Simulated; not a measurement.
# LaB6, r2SCAN: a self-consistent calculation at fixed positions

Program: an electronic-structure code (development build), plane waves with its own PAW datasets. The cell is a known structure type with other elements put in, at an estimated volume. It was generated, and needn't be a real material.

## Input

Lengths are in Å, energies in eV and positions fractional. Keys for the starting density, mixing and convergence are left out.

```yaml
crystal:
  lattice:
    - [4.11995, 0.0, 0.0]
    - [0.0, 4.11995, 0.0]
    - [0.0, 0.0, 4.11995]
  atoms:
    - { symbol: La, position: [0.0, 0.0, 0.0] }
    - { symbol: B, position: [0.5, 0.5, 0.207] }
    - { symbol: B, position: [0.5, 0.5, 0.793] }
    - { symbol: B, position: [0.207, 0.5, 0.5] }
    - { symbol: B, position: [0.793, 0.5, 0.5] }
    - { symbol: B, position: [0.5, 0.207, 0.5] }
    - { symbol: B, position: [0.5, 0.793, 0.5] }
kpoints:
  mp_grid: { grid: [5, 5, 5], shift: [0.5, 0.5, 0.5] }
magnetization:
  spin_polarized: false
scf:
  occupations: { method: fermi_dirac }
  lower_state_search: "off"
hamiltonian:
  pseudopotentials: { kind: paw }
  xc: r2scan
basis:
  ecutwfc: 500
```

## Result

- Free energy: -7208.1632 eV per cell, -1029.7376 eV per atom (its zero depends on the PAW datasets)
- Energy extrapolated to zero smearing: -7208.1439 eV per cell
- Valence electrons: 29
- k-points at the start of the run: 10
- Spin: not polarised

Electrons near each atom are the smooth valence density's integral over a sphere (radii in Å: La 1.40, B 1.15). The spheres may overlap, only waves up to 11 Å⁻¹ are summed, and the values aren't ionic charges.

| Atom | Electrons |
|---|---|
| La 1 | 8.20 |
| B 2 | 3.73 |
| B 3 | 3.73 |
| B 4 | 3.73 |
| B 5 | 3.73 |
| B 6 | 3.73 |
| B 7 | 3.73 |

Long-wave Fourier components of the smooth valence density, as its integral over the cell times exp(-iG·r), in electrons:

| h k l | d, Å | Re | Im |
|---|---|---|---|
| 0 0 1 | 4.120 | -0.95 | 0.00 |
| 0 1 0 | 4.120 | -0.95 | 0.00 |
| 1 0 0 | 4.120 | -0.95 | 0.00 |
| 0 1 1 | 2.913 | 5.03 | 0.00 |
| 0 1 -1 | 2.913 | 5.03 | 0.00 |
| 1 0 1 | 2.913 | 5.03 | 0.00 |
| 1 0 -1 | 2.913 | 5.03 | 0.00 |
| 1 1 0 | 2.913 | 5.03 | 0.00 |
| 1 -1 0 | 2.913 | 5.03 | 0.00 |
| 1 1 1 | 2.379 | 3.98 | 0.00 |
| 1 1 -1 | 2.379 | 3.98 | 0.00 |
| 1 -1 1 | 2.379 | 3.98 | 0.00 |
| 1 -1 -1 | 2.379 | 3.98 | 0.00 |
| 0 0 2 | 2.060 | 2.96 | 0.00 |

This state isn't known to be the ground state.
